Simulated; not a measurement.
# Ce12Ru4, a composed functional: a self-consistent calculation at fixed positions

Program: an electronic-structure code (development build), plane waves with its own PAW datasets. The cell is strained, with displaced atoms. It was generated, and needn't be a real material.

## Input

Lengths are in Å, energies in eV and positions fractional. Keys for the starting density, mixing and convergence are left out.

```yaml
crystal:
  lattice:
    - [7.21631337, -0.00793764, -0.06650255]
    - [-0.0108104, 9.43220065, -0.00833298]
    - [-0.05894502, -0.00542324, 6.44269298]
  atoms:
    - { symbol: Ce, position: [0.16763132, 0.0720192, 0.67677937] }
    - { symbol: Ce, position: [0.33481972, 0.93744487, 0.17773147] }
    - { symbol: Ce, position: [0.6778293, 0.43598066, 0.82772944] }
    - { symbol: Ce, position: [0.8282329, 0.56437048, 0.34513907] }
    - { symbol: Ce, position: [0.83402625, 0.93542239, 0.34228233] }
    - { symbol: Ce, position: [0.67583242, 0.07436299, 0.82944331] }
    - { symbol: Ce, position: [0.33350155, 0.55421393, 0.15801616] }
    - { symbol: Ce, position: [0.18262291, 0.43887591, 0.67021031] }
    - { symbol: Ce, position: [0.05199345, 0.23660621, 0.14972254] }
    - { symbol: Ce, position: [0.4439894, 0.73838762, 0.64509872] }
    - { symbol: Ce, position: [0.56001837, 0.23744062, 0.3501412] }
    - { symbol: Ce, position: [0.9574626, 0.74951157, 0.84278082] }
    - { symbol: Ru, position: [0.36255921, 0.23322139, 0.96962007] }
    - { symbol: Ru, position: [0.1347379, 0.74289265, 0.47669889] }
    - { symbol: Ru, position: [0.86827956, 0.24572204, 0.53572421] }
    - { symbol: Ru, position: [0.61319822, 0.75502684, 0.035662] }
kpoints:
  mp_grid: { grid: [3, 2, 3], shift: [0.0, 0.5, 0.0] }
magnetization:
  spin_polarized: false
scf:
  occupations: { method: fermi_dirac, width: 0.0258 }
  lower_state_search: standard
hamiltonian:
  pseudopotentials: { kind: paw }
  xc: { exchange: r2scan, correlation: pbesol }
basis:
  ecutwfc: 500
```

## Result

- Free energy: -102793.4157 eV per cell, -6424.5885 eV per atom (its zero depends on the PAW datasets)
- Energy extrapolated to zero smearing: -102793.3626 eV per cell
- Valence electrons: 208
- k-points at the start of the run: 9
- Spin: not polarised

Electrons near each atom are the smooth valence density's integral over a sphere (radii in Å: Ce 1.40, Ru 1.40). The spheres may overlap, only waves up to 11 Å⁻¹ are summed, and the values aren't ionic charges.

| Atom | Electrons |
|---|---|
| Ce 1 | 9.45 |
| Ce 2 | 9.42 |
| Ce 3 | 9.39 |
| Ce 4 | 9.38 |
| Ce 5 | 9.40 |
| Ce 6 | 9.42 |
| Ce 7 | 9.38 |
| Ce 8 | 9.41 |
| Ce 9 | 9.53 |
| Ce 10 | 9.59 |
| Ce 11 | 9.56 |
| Ce 12 | 9.45 |
| Ru 13 | 15.44 |
| Ru 14 | 15.47 |
| Ru 15 | 15.45 |
| Ru 16 | 15.29 |

Long-wave Fourier components of the smooth valence density, as its integral over the cell times exp(-iG·r), in electrons:

| h k l | d, Å | Re | Im |
|---|---|---|---|
| 0 1 0 | 9.432 | 1.94 | -1.49 |
| 1 0 0 | 7.215 | -0.71 | -1.78 |
| 0 0 1 | 6.442 | -1.68 | 2.02 |
| 1 -1 0 | 5.737 | -1.77 | 1.91 |
| 1 1 0 | 5.725 | 1.98 | -0.92 |
| 0 1 -1 | 5.324 | -4.22 | 0.36 |
| 0 1 1 | 5.315 | 8.22 | -3.78 |
| 1 0 -1 | 4.850 | -33.3 | -5.15 |
| 1 0 1 | 4.762 | -32.0 | -0.29 |
| 0 2 0 | 4.716 | -39.6 | -8.34 |
| 1 -1 -1 | 4.313 | 29.7 | 0.59 |
| 1 1 -1 | 4.313 | -30.2 | -4.98 |
| 1 -1 1 | 4.256 | 31.2 | -0.17 |
| 1 1 1 | 4.246 | -32.6 | -0.86 |

This state isn't known to be the ground state.
